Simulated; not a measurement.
# PbMnN3, PBE0: a self-consistent calculation at fixed positions

Program: an electronic-structure code (development build), plane waves with its own PAW datasets. The cell is a known structure type with other elements put in, at an estimated volume. It was generated, and needn't be a real material.

## Input

Lengths are in Å, energies in eV and positions fractional. Keys for the starting density, mixing and convergence are left out.

```yaml
crystal:
  lattice:
    - [3.84720961, 0.0, 0.0]
    - [0.0, 3.84720961, 0.0]
    - [0.0, 0.0, 4.70358555]
  atoms:
    - { symbol: Pb, position: [0.0, 0.0, 0.0] }
    - { symbol: Mn, position: [0.5, 0.5, 0.5677], spin: 4.5 }
    - { symbol: "N", position: [0.5, 0.5, 0.2087] }
    - { symbol: "N", position: [0.5, 0.0, 0.6919] }
    - { symbol: "N", position: [0.0, 0.5, 0.6919] }
kpoints:
  mp_grid: { grid: [5, 5, 4], shift: [0, 0, 0] }
magnetization:
  spin_polarized: true
scf:
  occupations: { method: fermi_dirac }
hamiltonian:
  pseudopotentials: { kind: paw }
  xc: pbe0
basis:
  ecutwfc: 420
```

## Result

- Free energy: -16951.4612 eV per cell, -3390.2922 eV per atom (its zero depends on the PAW datasets)
- Energy extrapolated to zero smearing: -16951.4535 eV per cell
- Valence electrons: 44
- k-points at the start of the run: 18
- Spin: collinear
- Total spin moment of the cell: about 0.0 μB

Electrons near each atom are the smooth valence density's integral over a sphere (radii in Å: Pb 1.40, Mn 1.40, N 1.02). The spheres may overlap, only waves up to 11 Å⁻¹ are summed, and the values aren't ionic charges. The spin moments are the program's own, from other spheres that don't overlap.

| Atom | Electrons | Spin moment, μB |
|---|---|---|
| Pb 1 | 11.95 | -0.06 |
| Mn 2 | 15.51 | 2.40 |
| N 3 | 4.66 | -0.86 |
| N 4 | 4.71 | -0.76 |
| N 5 | 4.71 | -0.76 |

Long-wave Fourier components of the smooth valence density, as its integral over the cell times exp(-iG·r), in electrons:

| h k l | d, Å | Re | Im |
|---|---|---|---|
| 0 0 1 | 4.704 | -3.00 | 9.03 |
| 0 1 0 | 3.847 | -6.26 | 0.00 |
| 1 0 0 | 3.847 | -6.26 | 0.00 |
| 0 1 1 | 2.978 | 15.9 | -1.05 |
| 0 1 -1 | 2.978 | 15.9 | 1.05 |
| 1 0 1 | 2.978 | 15.9 | -1.05 |
| 1 0 -1 | 2.978 | 15.9 | 1.05 |
| 1 1 0 | 2.720 | 13.1 | 0.00 |
| 1 -1 0 | 2.720 | 13.1 | 0.00 |
| 1 1 1 | 2.355 | 0.23 | -3.91 |
| 1 1 -1 | 2.355 | 0.23 | 3.91 |
| 1 -1 1 | 2.355 | 0.23 | -3.91 |
| 1 -1 -1 | 2.355 | 0.23 | 3.91 |
| 0 0 2 | 2.352 | 5.25 | -11.1 |

This state isn't known to be the ground state.
